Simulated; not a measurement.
# PbTiO3, PBE: a self-consistent calculation at fixed positions

Program: an electronic-structure code (development build), plane waves with its own PAW datasets. The cell is strained, with displaced atoms. It was generated, and needn't be a real material.

## Input

Lengths are in Å, energies in eV and positions fractional. Keys for the starting density, mixing and convergence are left out.

```yaml
crystal:
  lattice:
    - [3.930345, -0.033962, -0.017704]
    - [-0.033962, 3.91899, -0.069274]
    - [-0.017704, -0.069274, 3.832222]
  atoms:
    - { symbol: Pb, position: [0.964751, 0.984678, 0.007933] }
    - { symbol: Ti, position: [0.517531, 0.521132, 0.483744] }
    - { symbol: O, position: [0.020179, 0.494968, 0.497874] }
    - { symbol: O, position: [0.514403, 0.974321, 0.48599] }
    - { symbol: O, position: [0.504942, 0.516398, 0.013313] }
kpoints:
  mp_grid: { grid: [5, 5, 5], shift: [0.5, 0.5, 0.5] }
magnetization:
  spin_polarized: false
scf:
  occupations: { method: fermi_dirac }
hamiltonian:
  pseudopotentials: { kind: paw }
  xc: pbe
basis:
  ecutwfc: 420
```

## Result

- Free energy: -16111.8745 eV per cell, -3222.3749 eV per atom (its zero depends on the PAW datasets)
- Energy extrapolated to zero smearing: -16111.8745 eV per cell
- Valence electrons: 44
- k-points at the start of the run: 63
- Spin: not polarised

Electrons near each atom are the smooth valence density's integral over a sphere (radii in Å: Pb 1.40, Ti 1.40, O 0.95). The spheres may overlap, only waves up to 11 Å⁻¹ are summed, and the values aren't ionic charges.

| Atom | Electrons |
|---|---|
| Pb 1 | 11.84 |
| Ti 2 | 12.44 |
| O 3 | 5.71 |
| O 4 | 5.76 |
| O 5 | 5.76 |

Long-wave Fourier components of the smooth valence density, as the integral over the cell of the density times exp(-iG·r), in electrons:

| h k l | d, Å | Re | Im |
|---|---|---|---|
| 1 0 0 | 3.930 | -4.54 | 2.94 |
| 0 1 0 | 3.917 | -4.40 | 3.23 |
| 0 0 1 | 3.830 | -4.34 | -2.27 |
| 1 -1 0 | 2.799 | 9.55 | 3.10 |
| 0 1 -1 | 2.789 | 9.12 | -0.80 |
| 1 0 -1 | 2.756 | 8.83 | -0.02 |
| 1 1 0 | 2.750 | 8.70 | -0.01 |
| 1 0 1 | 2.730 | 9.12 | 2.05 |
| 0 1 1 | 2.691 | 9.21 | 0.03 |
| 1 -1 1 | 2.280 | 10.4 | -1.49 |
| 1 1 -1 | 2.268 | 10.4 | 3.18 |
| 1 -1 -1 | 2.240 | 9.87 | 0.09 |
| 1 1 1 | 2.201 | 9.72 | 1.60 |
| 2 0 0 | 1.965 | 17.1 | -0.72 |

This state isn't known to be the ground state.
